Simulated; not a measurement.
# Ta4Ga4Mg2, PBE: a self-consistent calculation at fixed positions

Program: an electronic-structure code (development build), plane waves with its own PAW datasets. The cell is a known structure type with other elements put in, then strained and with its atoms displaced. It was generated, and needn't be a real material.

## Input

Lengths are in Å, energies in eV and positions fractional. Keys for the starting density, mixing and convergence are left out.

```yaml
crystal:
  lattice:
    - [7.022345, -0.081801, 0.008799]
    - [-0.081801, 7.126685, -0.001027]
    - [0.004815, -0.000562, 3.872429]
  atoms:
    - { symbol: Ta, position: [0.153335, 0.658165, 0.569462] }
    - { symbol: Ta, position: [0.374404, 0.180517, 0.512955] }
    - { symbol: Ta, position: [0.854994, 0.345057, 0.507548] }
    - { symbol: Ta, position: [0.646117, 0.840423, 0.544971] }
    - { symbol: Ga, position: [0.419146, 0.903077, 0.032398] }
    - { symbol: Ga, position: [0.134017, 0.3604, 0.991107] }
    - { symbol: Ga, position: [0.636189, 0.117599, 0.987205] }
    - { symbol: Ga, position: [0.928636, 0.628019, 0.018108] }
    - { symbol: Mg, position: [0.02371, 0.012546, 0.009499] }
    - { symbol: Mg, position: [0.499981, 0.462464, 0.969539] }
kpoints:
  mp_grid: { grid: [3, 3, 5], shift: [0.5, 0.0, 0.5] }
magnetization:
  spin_polarized: false
scf:
  occupations: { method: fermi_dirac }
  lower_state_search: "off"
hamiltonian:
  pseudopotentials: { kind: paw }
  xc: pbe
basis:
  ecutwfc: 420
```

## Result

- Free energy: -58704.8666 eV per cell, -5870.4867 eV per atom (its zero depends on the PAW datasets)
- Energy extrapolated to zero smearing: -58704.7571 eV per cell
- Valence electrons: 124
- k-points at the start of the run: 23
- Spin: not polarised

Electrons near each atom are the smooth valence density's integral over a sphere (radii in Å: Ta 1.40, Ga 1.40, Mg 1.40). The spheres may overlap, only waves up to 11 Å⁻¹ are summed, and the values aren't ionic charges.

| Atom | Electrons |
|---|---|
| Ta 1 | 11.09 |
| Ta 2 | 11.02 |
| Ta 3 | 10.93 |
| Ta 4 | 11.03 |
| Ga 5 | 12.63 |
| Ga 6 | 12.45 |
| Ga 7 | 12.64 |
| Ga 8 | 12.53 |
| Mg 9 | 8.97 |
| Mg 10 | 9.08 |

Long-wave Fourier components of the smooth valence density, as its integral over the cell times exp(-iG·r), in electrons:

| h k l | d, Å | Re | Im |
|---|---|---|---|
| 0 1 0 | 7.125 | 1.28 | -5.30 |
| 1 0 0 | 7.021 | -1.11 | -1.30 |
| 1 -1 0 | 5.060 | -20.4 | 0.59 |
| 1 1 0 | 4.944 | -22.1 | 7.01 |
| 0 0 1 | 3.872 | 24.1 | 6.23 |
| 0 2 0 | 3.563 | 2.37 | 2.76 |
| 2 0 0 | 3.510 | 17.4 | -5.23 |
| 0 1 -1 | 3.403 | 3.67 | 0.33 |
| 0 1 1 | 3.402 | 2.86 | -5.69 |
| 1 0 1 | 3.394 | 2.07 | -3.18 |
| 1 0 -1 | 3.387 | 1.34 | -1.27 |
| 1 -2 0 | 3.207 | -5.42 | 8.53 |
| 2 -1 0 | 3.178 | 1.40 | -6.96 |
| 1 2 0 | 3.148 | 0.59 | -7.88 |

This state isn't known to be the ground state.
